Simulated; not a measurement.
# TbGe6Nb6, a composed functional: a self-consistent calculation at fixed positions

Program: an electronic-structure code (development build), plane waves with its own PAW datasets. The cell is a known structure type with other elements put in, at an estimated volume. It was generated, and needn't be a real material.

## Input

Lengths are in Å, energies in eV and positions fractional. Keys for the starting density, mixing and convergence are left out.

```yaml
crystal:
  lattice:
    - [5.347754, 0.0, 0.0]
    - [-2.673877, 4.631294, 0.0]
    - [0.0, 0.0, 8.84833]
  atoms:
    - { symbol: Tb, position: [0.0, 0.0, 0.0] }
    - { symbol: Ge, position: [0.3333, 0.6667, 0.5] }
    - { symbol: Ge, position: [0.6666, 0.3333, 0.5] }
    - { symbol: Ge, position: [0.3333, 0.6667, 0.0] }
    - { symbol: Ge, position: [0.6666, 0.3333, 0.0] }
    - { symbol: Ge, position: [0.0, 0.0, 0.33003] }
    - { symbol: Ge, position: [0.0, 0.0, 0.66997] }
    - { symbol: Nb, position: [0.0, 0.5, 0.24932] }
    - { symbol: Nb, position: [0.5, 0.0, 0.24932] }
    - { symbol: Nb, position: [0.5, 0.5, 0.24932] }
    - { symbol: Nb, position: [0.5, 0.0, 0.75068] }
    - { symbol: Nb, position: [0.0, 0.5, 0.75068] }
    - { symbol: Nb, position: [0.5, 0.5, 0.75068] }
kpoints:
  mp_grid: { grid: [4, 4, 2], shift: [0.0, 0.0, 0.0] }
magnetization:
  spin_polarized: false
scf:
  occupations: { method: gaussian, width: 0.0237 }
  lower_state_search: standard
hamiltonian:
  pseudopotentials: { kind: paw }
  xc: { exchange: r2scan, correlation: pbe }
basis:
  ecutwfc: 500
```

## Result

- Free energy: -63147.1712 eV per cell, -4857.4747 eV per atom (its zero depends on the PAW datasets)
- Energy extrapolated to zero smearing: -63147.1707 eV per cell
- Valence electrons: 181
- k-points at the start of the run: 20 (the crystal's symmetry wasn't imposed)
- Spin: not polarised

Electrons near each atom are the smooth valence density's integral over a sphere (radii in Å: Tb 1.40, Ge 1.40, Nb 1.40). The spheres may overlap, only waves up to 11 Å⁻¹ are summed, and the values aren't ionic charges.

| Atom | Electrons |
|---|---|
| Tb 1 | 16.90 |
| Ge 2 | 13.18 |
| Ge 3 | 13.18 |
| Ge 4 | 13.41 |
| Ge 5 | 13.41 |
| Ge 6 | 13.14 |
| Ge 7 | 13.14 |
| Nb 8 | 11.72 |
| Nb 9 | 11.72 |
| Nb 10 | 11.72 |
| Nb 11 | 11.72 |
| Nb 12 | 11.72 |
| Nb 13 | 11.72 |

Long-wave Fourier components of the smooth valence density, as its integral over the cell times exp(-iG·r), in electrons:

| h k l | d, Å | Re | Im |
|---|---|---|---|
| 0 0 1 | 8.848 | 5.20 | 0.00 |
| 0 1 0 | 4.631 | -4.37 | 0.00 |
| 1 0 0 | 4.631 | -4.38 | -0.01 |
| 1 -1 0 | 4.631 | -4.38 | -0.01 |
| 0 0 2 | 4.424 | -8.27 | 0.00 |
| 0 1 1 | 4.103 | 3.19 | 0.00 |
| 0 1 -1 | 4.103 | 3.19 | 0.00 |
| 1 0 1 | 4.103 | 3.19 | 0.00 |
| 1 0 -1 | 4.103 | 3.19 | 0.00 |
| 1 -1 1 | 4.103 | 3.19 | 0.00 |
| 1 -1 -1 | 4.103 | 3.19 | 0.00 |
| 0 1 2 | 3.199 | -4.17 | 0.00 |
| 0 1 -2 | 3.199 | -4.18 | 0.00 |
| 1 0 2 | 3.199 | -4.19 | -0.01 |

This state isn't known to be the ground state.
